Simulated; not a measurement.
# RbZn4As3, PBE with spin-orbit coupling: a self-consistent calculation at fixed positions

Program: an electronic-structure code (development build), plane waves with its own PAW datasets. The cell matches entry 4326074 of the Crystallography Open Database, at 1.024 times its volume per atom.

## Input

Lengths are in Å, energies in eV and positions fractional. Keys for the starting density, mixing and convergence are left out.

```yaml
crystal:
  lattice:
    - [4.204286, 0.0, 0.0]
    - [0.0, 4.204286, 0.0]
    - [0.0, 0.0, 10.436636]
  atoms:
    - { symbol: Rb, position: [0.0, 0.0, 0.5] }
    - { symbol: Zn, position: [0.0, 0.5, 0.15912] }
    - { symbol: Zn, position: [0.5, 0.0, 0.15912] }
    - { symbol: Zn, position: [0.0, 0.5, 0.84088] }
    - { symbol: Zn, position: [0.5, 0.0, 0.84088] }
    - { symbol: As, position: [0.5, 0.5, 0.29233] }
    - { symbol: As, position: [0.5, 0.5, 0.70767] }
    - { symbol: As, position: [0.0, 0.0, 0.0] }
kpoints:
  mp_grid: { grid: [4, 4, 2], shift: [0.0, 0.0, 0.5] }
magnetization:
  noncollinear: true
  spin_orbit: true
scf:
  occupations: { method: methfessel_paxton, width: 0.0355 }
hamiltonian:
  pseudopotentials: { kind: paw_fr }
  xc: pbe
basis:
  ecutwfc: 420
```

## Result

- Free energy: -31115.2032 eV per cell, -3889.4004 eV per atom (its zero depends on the PAW datasets)
- Energy extrapolated to zero smearing: -31115.2033 eV per cell
- Valence electrons: 102
- k-points at the start of the run: 6
- Spin: spinor wavefunctions, with every site's spin moment under 0.01 μB

Electrons near each atom are the smooth valence density's integral over a sphere (radii in Å: Rb 1.40, Zn 1.40, As 1.40). The spheres may overlap, only waves up to 11 Å⁻¹ are summed, and the values aren't ionic charges.

| Atom | Electrons |
|---|---|
| Rb 1 | 7.50 |
| Zn 2 | 11.25 |
| Zn 3 | 11.25 |
| Zn 4 | 11.25 |
| Zn 5 | 11.25 |
| As 6 | 14.19 |
| As 7 | 14.19 |
| As 8 | 14.20 |

Long-wave Fourier components of the smooth valence density, as its integral over the cell times exp(-iG·r), in electrons:

| h k l | d, Å | Re | Im |
|---|---|---|---|
| 0 0 1 | 10.437 | 23.6 | 0.00 |
| 0 0 2 | 5.218 | -20.2 | 0.00 |
| 0 1 0 | 4.204 | -6.44 | 0.00 |
| 1 0 0 | 4.204 | -6.44 | 0.00 |
| 0 1 1 | 3.900 | 12.4 | 0.00 |
| 0 1 -1 | 3.900 | 12.4 | 0.00 |
| 1 0 1 | 3.900 | 12.4 | 0.00 |
| 1 0 -1 | 3.900 | 12.4 | 0.00 |
| 0 0 3 | 3.479 | -13.9 | 0.00 |
| 0 1 2 | 3.274 | 33.6 | 0.00 |
| 0 1 -2 | 3.274 | 33.6 | 0.00 |
| 1 0 2 | 3.274 | 33.6 | 0.00 |
| 1 0 -2 | 3.274 | 33.6 | 0.00 |
| 1 1 0 | 2.973 | 0.75 | 0.00 |

This state isn't known to be the ground state.
